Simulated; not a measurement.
# Sr2Sn2H2Ga2, r2SCAN: a self-consistent calculation at fixed positions

Program: an electronic-structure code (development build), plane waves with its own PAW datasets. The cell is strained, with displaced atoms. It was generated, and needn't be a real material.

## Input

Lengths are in Å, energies in eV and positions fractional. Keys for the starting density, mixing and convergence are left out.

```yaml
crystal:
  lattice:
    - [6.74548, 3.94305, -0.065987]
    - [-2.200683, 3.86024, 0.031467]
    - [-0.056426, 0.009498, 5.233854]
  atoms:
    - { symbol: Sr, position: [0.999232, 0.993432, 0.987] }
    - { symbol: Sr, position: [0.497459, 0.494156, 0.995639] }
    - { symbol: Sn, position: [0.183057, 0.489854, 0.448885] }
    - { symbol: Sn, position: [0.664069, 0.997839, 0.44402] }
    - { symbol: H, position: [0.3414, 0.005248, 0.930077] }
    - { symbol: H, position: [0.829735, 0.518953, 0.922678] }
    - { symbol: Ga, position: [0.325413, 0.013884, 0.603038] }
    - { symbol: Ga, position: [0.834111, 0.466379, 0.603752] }
kpoints:
  mp_grid: { grid: [3, 4, 4], shift: [0.0, 0.0, 0.0] }
magnetization:
  spin_polarized: false
scf:
  occupations: { method: fermi_dirac }
  lower_state_search: "off"
hamiltonian:
  pseudopotentials: { kind: paw }
  xc: r2scan
basis:
  ecutwfc: 500
```

## Result

- Free energy: -26803.9960 eV per cell, -3350.4995 eV per atom (its zero depends on the PAW datasets)
- Energy extrapolated to zero smearing: -26803.9929 eV per cell
- Valence electrons: 76
- k-points at the start of the run: 26
- Spin: not polarised

Electrons near each atom are the smooth valence density's integral over a sphere (radii in Å: Sr 1.40, Sn 1.40, H 0.66, Ga 1.40). The spheres may overlap, only waves up to 11 Å⁻¹ are summed, and the values aren't ionic charges.

| Atom | Electrons |
|---|---|
| Sr 1 | 8.00 |
| Sr 2 | 8.00 |
| Sn 3 | 12.39 |
| Sn 4 | 12.34 |
| H 5 | 0.68 |
| H 6 | 0.68 |
| Ga 7 | 12.21 |
| Ga 8 | 12.13 |

Long-wave Fourier components of the smooth valence density, as its integral over the cell times exp(-iG·r), in electrons:

| h k l | d, Å | Re | Im |
|---|---|---|---|
| 1 0 0 | 7.812 | -0.84 | -1.06 |
| 0 0 1 | 5.233 | -23.5 | 7.70 |
| 0 1 0 | 4.443 | 0.22 | -3.63 |
| 1 0 -1 | 4.382 | 0.34 | -0.38 |
| 1 0 1 | 4.314 | 0.68 | 2.00 |
| 2 0 0 | 3.906 | -11.4 | 2.78 |
| 1 1 0 | 3.880 | -7.76 | -1.93 |
| 1 -1 0 | 3.844 | -8.27 | -1.01 |
| 0 1 1 | 3.411 | 1.47 | 2.87 |
| 0 1 -1 | 3.363 | -1.64 | 2.70 |
| 2 0 -1 | 3.156 | 41.0 | 4.54 |
| 1 -1 -1 | 3.129 | 8.54 | -0.30 |
| 1 1 1 | 3.123 | 38.5 | -2.90 |
| 1 1 -1 | 3.111 | 7.39 | 0.64 |

This state isn't known to be the ground state.
